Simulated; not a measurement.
# FeSnAg2PdS3, a composed functional: a self-consistent calculation at fixed positions

Program: an electronic-structure code (development build), plane waves with its own PAW datasets. The cell is a crystal's, with a point defect. It was generated, and needn't be a real material.

## Input

Lengths are in Å, energies in eV and positions fractional. Keys for the starting density, mixing and convergence are left out.

```yaml
crystal:
  lattice:
    - [-0.053406, 5.747937, -0.018601]
    - [5.807698, -0.053406, 0.00717]
    - [2.870301, 2.865024, -5.473476]
  atoms:
    - { symbol: Fe, position: [0.012764, 0.015475, 0.004026] }
    - { symbol: Sn, position: [0.518581, 0.485414, 0.98952] }
    - { symbol: Ag, position: [0.252482, 0.767951, 0.480858] }
    - { symbol: Ag, position: [0.742505, 0.242965, 0.513362] }
    - { symbol: Pd, position: [0.361434, 0.393809, 0.729805] }
    - { symbol: S, position: [0.616019, 0.135511, 0.249324] }
    - { symbol: S, position: [0.892405, 0.866907, 0.728032] }
    - { symbol: S, position: [0.13334, 0.629347, 0.254285] }
kpoints:
  mp_grid: { grid: [4, 4, 4], shift: [0.0, 0.5, 0.0] }
magnetization:
  spin_polarized: false
scf:
  occupations: { method: fermi_dirac }
  lower_state_search: "off"
hamiltonian:
  pseudopotentials: { kind: paw }
  xc: { exchange: r2scan, correlation: pbe }
basis:
  ecutwfc: 500
```

## Result

- Free energy: -35430.3946 eV per cell, -4428.7993 eV per atom (its zero depends on the PAW datasets)
- Energy extrapolated to zero smearing: -35430.3431 eV per cell
- Valence electrons: 104
- k-points at the start of the run: 32
- Spin: not polarised

Electrons near each atom are the smooth valence density's integral over a sphere (radii in Å: Fe 1.40, Sn 1.40, Ag 1.40, Pd 1.40, S 1.32). The spheres may overlap, only waves up to 11 Å⁻¹ are summed, and the values aren't ionic charges.

| Atom | Electrons |
|---|---|
| Fe 1 | 15.14 |
| Sn 2 | 12.29 |
| Ag 3 | 18.41 |
| Ag 4 | 18.16 |
| Pd 5 | 17.51 |
| S 6 | 5.51 |
| S 7 | 5.45 |
| S 8 | 5.40 |

Long-wave Fourier components of the smooth valence density, as its integral over the cell times exp(-iG·r), in electrons:

| h k l | d, Å | Re | Im |
|---|---|---|---|
| 0 0 1 | 5.468 | -10.1 | 10.6 |
| 0 1 0 | 5.134 | -3.82 | -8.73 |
| 0 1 1 | 5.124 | 10.8 | -11.7 |
| 1 0 1 | 5.101 | 9.57 | -5.90 |
| 1 0 0 | 5.074 | -4.85 | -9.05 |
| 1 -1 0 | 4.123 | 2.69 | -1.53 |
| 1 1 1 | 4.048 | -17.6 | -4.17 |
| 1 -1 1 | 3.302 | 43.0 | 21.6 |
| 1 -1 -1 | 3.282 | 47.5 | -22.4 |
| 1 1 2 | 3.258 | 49.5 | -22.3 |
| 1 1 0 | 3.249 | 47.6 | 18.7 |
| 0 1 -1 | 3.091 | -5.64 | 7.26 |
| 1 0 2 | 3.087 | 11.7 | 7.36 |
| 0 1 2 | 3.084 | 6.17 | 3.30 |

This state isn't known to be the ground state.
